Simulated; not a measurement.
# Cu2O4Ca4Br4, PBE +U: a self-consistent calculation at fixed positions

Program: an electronic-structure code (development build), plane waves with its own PAW datasets. The cell matches entry 2002175 of the Crystallography Open Database, at 1.045 times its volume per atom.

## Input

Lengths are in Å, energies in eV and positions fractional. Keys for the starting density, mixing and convergence are left out.

```yaml
crystal:
  lattice:
    - [0.0, 0.0, 17.51926506]
    - [3.93229565, 0.0, 0.0]
    - [0.0, 3.93229565, 0.0]
  atoms:
    - { symbol: Cu, position: [0.0, 0.0, 0.0], spin: 1.0 }
    - { symbol: Cu, position: [0.5, 0.5, 0.5], spin: -1.0 }
    - { symbol: O, position: [0.0, 0.0, 0.5] }
    - { symbol: O, position: [0.5, 0.5, 0.0] }
    - { symbol: O, position: [0.0, 0.5, 0.0] }
    - { symbol: O, position: [0.5, 0.0, 0.5] }
    - { symbol: Ca, position: [0.4097, 0.0, 0.0] }
    - { symbol: Ca, position: [0.9097, 0.5, 0.5] }
    - { symbol: Ca, position: [0.0903, 0.5, 0.5] }
    - { symbol: Ca, position: [0.5903, 0.0, 0.0] }
    - { symbol: Br, position: [0.1707, 0.0, 0.0] }
    - { symbol: Br, position: [0.6707, 0.5, 0.5] }
    - { symbol: Br, position: [0.3293, 0.5, 0.5] }
    - { symbol: Br, position: [0.8293, 0.0, 0.0] }
kpoints:
  mp_grid: { grid: [1, 5, 5], shift: [0.0, 0.0, 0.0] }
magnetization:
  spin_polarized: true
scf:
  occupations: { method: fermi_dirac }
hamiltonian:
  pseudopotentials: { kind: paw }
  xc: pbe
  hubbard:
    projectors: all-electron-ortho-atomic
    sites: [{ species: Cu, l: d, u_eff: 2.75 }]
basis:
  ecutwfc: 420
```

## Result

- Free energy: -33935.7705 eV per cell, -2423.9836 eV per atom (its zero depends on the PAW datasets)
- Energy extrapolated to zero smearing: -33935.7509 eV per cell
- Valence electrons: 130
- k-points at the start of the run: 6
- Spin: collinear, with every site's spin moment under 0.01 μB

Electrons near each atom are the smooth valence density's integral over a sphere (radii in Å: Cu 1.40, O 0.95, Ca 1.40, Br 1.40). The spheres may overlap, only waves up to 11 Å⁻¹ are summed, and the values aren't ionic charges.

| Atom | Electrons |
|---|---|
| Cu 1 | 19.07 |
| Cu 2 | 19.07 |
| O 3 | 5.65 |
| O 4 | 5.65 |
| O 5 | 5.65 |
| O 6 | 5.65 |
| Ca 7 | 8.43 |
| Ca 8 | 8.43 |
| Ca 9 | 8.43 |
| Ca 10 | 8.43 |
| Br 11 | 6.11 |
| Br 12 | 6.11 |
| Br 13 | 6.11 |
| Br 14 | 6.11 |

Long-wave Fourier components of the smooth valence density, as its integral over the cell times exp(-iG·r), in electrons:

| h k l | d, Å | Re | Im |
|---|---|---|---|
| 2 0 0 | 8.760 | 61.5 | 0.00 |
| 4 0 0 | 4.380 | 28.3 | 0.00 |
| 1 0 1 | 3.837 | 17.2 | 0.00 |
| 1 0 -1 | 3.837 | 17.2 | 0.00 |
| 1 1 0 | 3.837 | 17.2 | 0.00 |
| 1 -1 0 | 3.837 | 17.2 | 0.00 |
| 3 0 1 | 3.262 | 19.6 | 0.00 |
| 3 0 -1 | 3.262 | 19.6 | 0.00 |
| 3 1 0 | 3.262 | 19.6 | 0.00 |
| 3 -1 0 | 3.262 | 19.6 | 0.00 |
| 6 0 0 | 2.920 | 35.6 | 0.00 |
| 0 1 1 | 2.781 | 41.6 | 0.00 |
| 0 1 -1 | 2.781 | 41.6 | 0.00 |
| 2 1 1 | 2.650 | 14.7 | 0.00 |

This state isn't known to be the ground state.
